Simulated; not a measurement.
# F2S2K2, r2SCAN: a self-consistent calculation at fixed positions

Program: an electronic-structure code (development build), plane waves with its own PAW datasets. The cell is a known structure type with other elements put in, then strained and with its atoms displaced. It was generated, and needn't be a real material.

## Input

Lengths are in Å, energies in eV and positions fractional. Keys for the starting density, mixing and convergence are left out.

```yaml
crystal:
  lattice:
    - [3.944157, -0.006228, 0.013992]
    - [-0.006228, 4.001697, 0.007911]
    - [0.025448, 0.014388, 7.263767]
  atoms:
    - { symbol: F, position: [0.756872, 0.268371, 0.959383] }
    - { symbol: F, position: [0.202932, 0.726547, 0.978631] }
    - { symbol: S, position: [0.238887, 0.253923, 0.666353] }
    - { symbol: S, position: [0.84737, 0.767926, 0.364558] }
    - { symbol: K, position: [0.238516, 0.369316, 0.227615] }
    - { symbol: K, position: [0.746474, 0.72099, 0.761526] }
kpoints:
  mp_grid: { grid: [5, 5, 3], shift: [0.0, 0.0, 0.5] }
magnetization:
  spin_polarized: false
scf:
  occupations: { method: fermi_dirac }
  lower_state_search: "off"
hamiltonian:
  pseudopotentials: { kind: paw }
  xc: r2scan
basis:
  ecutwfc: 500
```

## Result

- Free energy: -6513.1094 eV per cell, -1085.5182 eV per atom (its zero depends on the PAW datasets)
- Energy extrapolated to zero smearing: -6512.9689 eV per cell
- Valence electrons: 44
- k-points at the start of the run: 38
- Spin: not polarised

Electrons near each atom are the smooth valence density's integral over a sphere (radii in Å: F 0.96, S 1.32, K 1.40). The spheres may overlap, only waves up to 11 Å⁻¹ are summed, and the values aren't ionic charges.

| Atom | Electrons |
|---|---|
| F 1 | 6.60 |
| F 2 | 6.62 |
| S 3 | 4.80 |
| S 4 | 4.96 |
| K 5 | 8.02 |
| K 6 | 8.05 |

Long-wave Fourier components of the smooth valence density, as its integral over the cell times exp(-iG·r), in electrons:

| h k l | d, Å | Re | Im |
|---|---|---|---|
| 0 0 1 | 7.264 | 9.08 | 3.29 |
| 0 1 0 | 4.002 | -6.67 | 1.68 |
| 1 0 0 | 3.944 | 4.73 | -0.27 |
| 0 0 2 | 3.632 | -2.38 | 4.17 |
| 0 1 1 | 3.511 | -6.34 | 1.63 |
| 0 1 -1 | 3.499 | 1.76 | -2.78 |
| 1 0 1 | 3.476 | -6.84 | -1.85 |
| 1 0 -1 | 3.456 | 8.22 | 0.99 |
| 1 -1 0 | 2.813 | 1.53 | 0.66 |
| 1 1 0 | 2.805 | -2.10 | 4.81 |
| 0 1 2 | 2.695 | -1.72 | 0.47 |
| 0 1 -2 | 2.684 | 6.65 | -0.54 |
| 1 0 2 | 2.681 | -5.33 | 1.84 |
| 1 0 -2 | 2.662 | 7.53 | -1.08 |

This state isn't known to be the ground state.
